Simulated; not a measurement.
# GdPd3B, r2SCAN: a self-consistent calculation at fixed positions

Program: an electronic-structure code (development build), plane waves with its own PAW datasets. The cell is strained, with displaced atoms. It was generated, and needn't be a real material.

## Input

Lengths are in Å, energies in eV and positions fractional. Keys for the starting density, mixing and convergence are left out.

```yaml
crystal:
  lattice:
    - [4.30476, 0.00407, 0.01467]
    - [0.00407, 4.283447, 0.005143]
    - [0.01467, 0.005143, 4.271306]
  atoms:
    - { symbol: Gd, position: [0.99142, 0.018527, 0.027794] }
    - { symbol: Pd, position: [0.994281, 0.475661, 0.493476] }
    - { symbol: Pd, position: [0.506368, 0.985526, 0.508361] }
    - { symbol: Pd, position: [0.490091, 0.498064, 0.022779] }
    - { symbol: B, position: [0.510344, 0.513226, 0.520723] }
kpoints:
  mp_grid: { grid: [4, 4, 4], shift: [0.5, 0.5, 0.5] }
magnetization:
  spin_polarized: false
scf:
  occupations: { method: fermi_dirac }
  lower_state_search: standard
hamiltonian:
  pseudopotentials: { kind: paw }
  xc: r2scan
basis:
  ecutwfc: 500
```

## Result

- Free energy: -30454.9187 eV per cell, -6090.9837 eV per atom (its zero depends on the PAW datasets)
- Energy extrapolated to zero smearing: -30454.8180 eV per cell
- Valence electrons: 75
- k-points at the start of the run: 32
- Spin: not polarised

Electrons near each atom are the smooth valence density's integral over a sphere (radii in Å: Gd 1.40, Pd 1.40, B 1.15). The spheres may overlap, only waves up to 11 Å⁻¹ are summed, and the values aren't ionic charges.

| Atom | Electrons |
|---|---|
| Gd 1 | 15.90 |
| Pd 2 | 17.53 |
| Pd 3 | 17.54 |
| Pd 4 | 17.52 |
| B 5 | 3.15 |

Long-wave Fourier components of the smooth valence density, as its integral over the cell times exp(-iG·r), in electrons:

| h k l | d, Å | Re | Im |
|---|---|---|---|
| 1 0 0 | 4.305 | -3.05 | 1.06 |
| 0 1 0 | 4.283 | -3.03 | -2.45 |
| 0 0 1 | 4.271 | -3.35 | -3.96 |
| 1 0 1 | 3.042 | 0.12 | -2.63 |
| 1 1 0 | 3.039 | 0.36 | -2.85 |
| 1 -1 0 | 3.034 | 0.21 | 5.36 |
| 0 1 1 | 3.028 | -0.39 | -0.01 |
| 1 0 -1 | 3.022 | 0.16 | 0.30 |
| 0 1 -1 | 3.021 | 0.38 | -1.52 |
| 1 1 1 | 2.484 | 36.7 | -0.23 |
| 1 -1 1 | 2.477 | 36.8 | -3.37 |
| 1 -1 -1 | 2.470 | 36.1 | 2.37 |
| 1 1 -1 | 2.469 | 36.5 | 5.55 |
| 2 0 0 | 2.152 | 32.4 | 1.67 |

This state isn't known to be the ground state.
